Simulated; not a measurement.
# Mg6Pt2, r2SCAN: a self-consistent calculation at fixed positions

Program: an electronic-structure code (development build), plane waves with its own PAW datasets. The cell is strained, with displaced atoms. It was generated, and needn't be a real material.

## Input

Lengths are in Å, energies in eV and positions fractional. Keys for the starting density, mixing and convergence are left out.

```yaml
crystal:
  lattice:
    - [4.501535, 0.141488, -0.036682]
    - [-2.128235, 4.044093, 0.174373]
    - [-0.066696, 0.327589, 8.405873]
  atoms:
    - { symbol: Mg, position: [0.000635, 0.996156, 0.261545] }
    - { symbol: Mg, position: [0.98992, 0.968275, 0.75362] }
    - { symbol: Pt, position: [0.331691, 0.649111, 0.260936] }
    - { symbol: Pt, position: [0.671699, 0.361112, 0.74288] }
    - { symbol: Mg, position: [0.344736, 0.671086, 0.582901] }
    - { symbol: Mg, position: [0.654879, 0.328229, 0.082044] }
    - { symbol: Mg, position: [0.361421, 0.684798, 0.924222] }
    - { symbol: Mg, position: [0.674261, 0.336619, 0.414772] }
kpoints:
  mp_grid: { grid: [5, 5, 2], shift: [0.5, 0.5, 0.5] }
magnetization:
  spin_polarized: false
scf:
  occupations: { method: fermi_dirac, width: 0.0158 }
  lower_state_search: "off"
hamiltonian:
  pseudopotentials: { kind: paw }
  xc: r2scan
basis:
  ecutwfc: 500
```

## Result

- Free energy: -36636.3626 eV per cell, -4579.5453 eV per atom (its zero depends on the PAW datasets)
- Energy extrapolated to zero smearing: -36636.3613 eV per cell
- Valence electrons: 96
- k-points at the start of the run: 25
- Spin: not polarised

Electrons near each atom are the smooth valence density's integral over a sphere (radii in Å: Mg 1.40, Pt 1.40). The spheres may overlap, only waves up to 11 Å⁻¹ are summed, and the values aren't ionic charges.

| Atom | Electrons |
|---|---|
| Mg 1 | 9.10 |
| Mg 2 | 9.11 |
| Pt 3 | 17.06 |
| Pt 4 | 17.05 |
| Mg 5 | 9.01 |
| Mg 6 | 8.95 |
| Mg 7 | 8.96 |
| Mg 8 | 9.02 |

Long-wave Fourier components of the smooth valence density, as its integral over the cell times exp(-iG·r), in electrons:

| h k l | d, Å | Re | Im |
|---|---|---|---|
| 0 0 1 | 8.386 | -2.10 | -0.40 |
| 0 0 2 | 4.193 | -26.9 | 1.97 |
| 0 1 0 | 4.100 | -16.1 | 2.83 |
| 1 0 0 | 4.049 | -15.0 | 1.60 |
| 1 -1 0 | 3.842 | -9.58 | -1.18 |
| 0 1 1 | 3.801 | 7.00 | -0.31 |
| 1 0 1 | 3.676 | -11.6 | -0.03 |
| 1 0 -1 | 3.617 | 9.24 | 0.48 |
| 0 1 -1 | 3.575 | -3.99 | 0.12 |
| 1 -1 -1 | 3.565 | -10.2 | -1.29 |
| 1 -1 1 | 3.425 | 10.9 | 0.55 |
| 0 1 2 | 3.052 | -9.40 | 0.16 |
| 1 0 2 | 2.943 | -11.0 | 0.69 |
| 1 -1 -2 | 2.911 | -10.6 | 1.22 |

This state isn't known to be the ground state.
